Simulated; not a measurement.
# Li2Co2O4, r2SCAN: a self-consistent calculation at fixed positions

Program: an electronic-structure code (development build), plane waves with its own PAW datasets. The cell is strained, with displaced atoms. It was generated, and needn't be a real material.

## Input

Lengths are in Å, energies in eV and positions fractional. Keys for the starting density, mixing and convergence are left out.

```yaml
crystal:
  lattice:
    - [4.349453, 2.415422, 0.050775]
    - [-1.463052, 2.438344, 0.000785]
    - [0.048207, -1.596223, 4.752082]
  atoms:
    - { symbol: Li, position: [0.0107, 0.948093, 0.986629] }
    - { symbol: Li, position: [0.452982, 0.483599, 0.987433] }
    - { symbol: Co, position: [0.206557, 0.757187, 0.487359] }
    - { symbol: Co, position: [0.721624, 0.282017, 0.537725] }
    - { symbol: O, position: [0.133033, 0.326221, 0.749163] }
    - { symbol: O, position: [0.633322, 0.913912, 0.720648] }
    - { symbol: O, position: [0.371943, 0.141401, 0.296959] }
    - { symbol: O, position: [0.863407, 0.665832, 0.266357] }
kpoints:
  mp_grid: { grid: [4, 7, 4], shift: [0.5, 0.0, 0.0] }
magnetization:
  spin_polarized: false
scf:
  occupations: { method: cold, width: 0.2591 }
  lower_state_search: "off"
hamiltonian:
  pseudopotentials: { kind: paw }
  xc: r2scan
basis:
  ecutwfc: 500
```

## Result

- Free energy: -12949.1854 eV per cell, -1618.6482 eV per atom (its zero depends on the PAW datasets)
- Energy extrapolated to zero smearing: -12949.1854 eV per cell
- Valence electrons: 64
- k-points at the start of the run: 56
- Spin: not polarised

Electrons near each atom are the smooth valence density's integral over a sphere (radii in Å: Li 1.40, Co 1.39, O 0.95). The spheres may overlap, only waves up to 11 Å⁻¹ are summed, and the values aren't ionic charges.

| Atom | Electrons |
|---|---|
| Li 1 | 3.61 |
| Li 2 | 3.57 |
| Co 3 | 17.53 |
| Co 4 | 17.92 |
| O 5 | 5.77 |
| O 6 | 5.86 |
| O 7 | 5.73 |
| O 8 | 5.67 |

Long-wave Fourier components of the smooth valence density, as its integral over the cell times exp(-iG·r), in electrons:

| h k l | d, Å | Re | Im |
|---|---|---|---|
| 1 0 0 | 4.915 | 1.31 | -0.31 |
| 0 0 1 | 4.760 | -27.4 | 2.83 |
| 1 0 -1 | 3.713 | 3.76 | 0.04 |
| 1 0 1 | 3.186 | -3.46 | -1.32 |
| 0 1 0 | 2.724 | 0.30 | -0.64 |
| 0 1 -1 | 2.723 | -5.25 | -0.51 |
| 1 -1 0 | 2.462 | -15.5 | -7.98 |
| 2 0 0 | 2.458 | -18.4 | -8.97 |
| 1 1 -1 | 2.394 | -17.1 | -3.50 |
| 0 0 2 | 2.380 | 9.77 | -1.24 |
| 1 -1 1 | 2.370 | 9.77 | 5.48 |
| 2 0 -1 | 2.333 | 7.38 | 10.7 |
| 1 1 0 | 2.310 | 10.1 | 4.39 |
| 1 0 -2 | 2.282 | -7.48 | -3.03 |

This state isn't known to be the ground state.
